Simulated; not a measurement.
# F6Cr2K2, PBE: a self-consistent calculation at fixed positions

Program: an electronic-structure code (development build), plane waves with its own PAW datasets. The cell matches entry 4124105 of the Crystallography Open Database, at 1.037 times its volume per atom.

## Input

Lengths are in Å, energies in eV and positions fractional. Keys for the starting density, mixing and convergence are left out.

```yaml
crystal:
  lattice:
    - [-3.063069, 3.063069, 4.059915]
    - [3.063069, -3.063069, 4.059915]
    - [3.063069, 3.063069, -4.059915]
  atoms:
    - { symbol: F, position: [0.75, 0.25, 0.5] }
    - { symbol: F, position: [0.25, 0.75, 0.5] }
    - { symbol: Cr, position: [0.5, 0.0, 0.5] }
    - { symbol: Cr, position: [0.0, 0.5, 0.5] }
    - { symbol: K, position: [0.25, 0.25, 0.0] }
    - { symbol: K, position: [0.75, 0.75, 0.0] }
    - { symbol: F, position: [0.732, 0.232, 0.964] }
    - { symbol: F, position: [0.232, 0.268, 0.5] }
    - { symbol: F, position: [0.268, 0.768, 0.036] }
    - { symbol: F, position: [0.768, 0.732, 0.5] }
kpoints:
  mp_grid: { grid: [4, 4, 4], shift: [0.5, 0.5, 0.5] }
magnetization:
  spin_polarized: false
scf:
  occupations: { method: fermi_dirac }
  lower_state_search: "off"
hamiltonian:
  pseudopotentials: { kind: paw }
  xc: pbe
basis:
  ecutwfc: 420
```

## Result

- Free energy: -14684.9537 eV per cell, -1468.4954 eV per atom (its zero depends on the PAW datasets)
- Energy extrapolated to zero smearing: -14684.6917 eV per cell
- Valence electrons: 88
- k-points at the start of the run: 11
- Spin: not polarised

Electrons near each atom are the smooth valence density's integral over a sphere (radii in Å: F 0.96, Cr 1.40, K 1.40). The spheres may overlap, only waves up to 11 Å⁻¹ are summed, and the values aren't ionic charges.

| Atom | Electrons |
|---|---|
| F 1 | 6.71 |
| F 2 | 6.71 |
| Cr 3 | 13.34 |
| Cr 4 | 13.34 |
| K 5 | 7.81 |
| K 6 | 7.81 |
| F 7 | 6.69 |
| F 8 | 6.69 |
| F 9 | 6.69 |
| F 10 | 6.69 |

Long-wave Fourier components of the smooth valence density, as its integral over the cell times exp(-iG·r), in electrons:

| h k l | d, Å | Re | Im |
|---|---|---|---|
| 0 0 1 | 4.332 | -22.2 | 0.00 |
| 1 -1 0 | 4.332 | -22.2 | 0.00 |
| 1 1 -1 | 4.060 | 21.7 | 0.00 |
| 1 -1 1 | 3.063 | 18.6 | 0.00 |
| 1 -1 -1 | 3.063 | 18.6 | 0.00 |
| 0 2 -1 | 2.962 | -17.9 | 0.00 |
| 1 1 0 | 2.962 | -17.9 | 0.00 |
| 1 1 -2 | 2.962 | -17.9 | 0.00 |
| 2 0 -1 | 2.962 | -17.9 | 0.00 |
| 0 1 1 | 2.596 | 4.52 | 0.00 |
| 0 1 -2 | 2.596 | -4.52 | 0.00 |
| 1 0 1 | 2.596 | -4.52 | 0.00 |
| 1 0 -2 | 2.596 | 4.52 | 0.00 |
| 1 -2 0 | 2.596 | -4.52 | 0.00 |

This state isn't known to be the ground state.
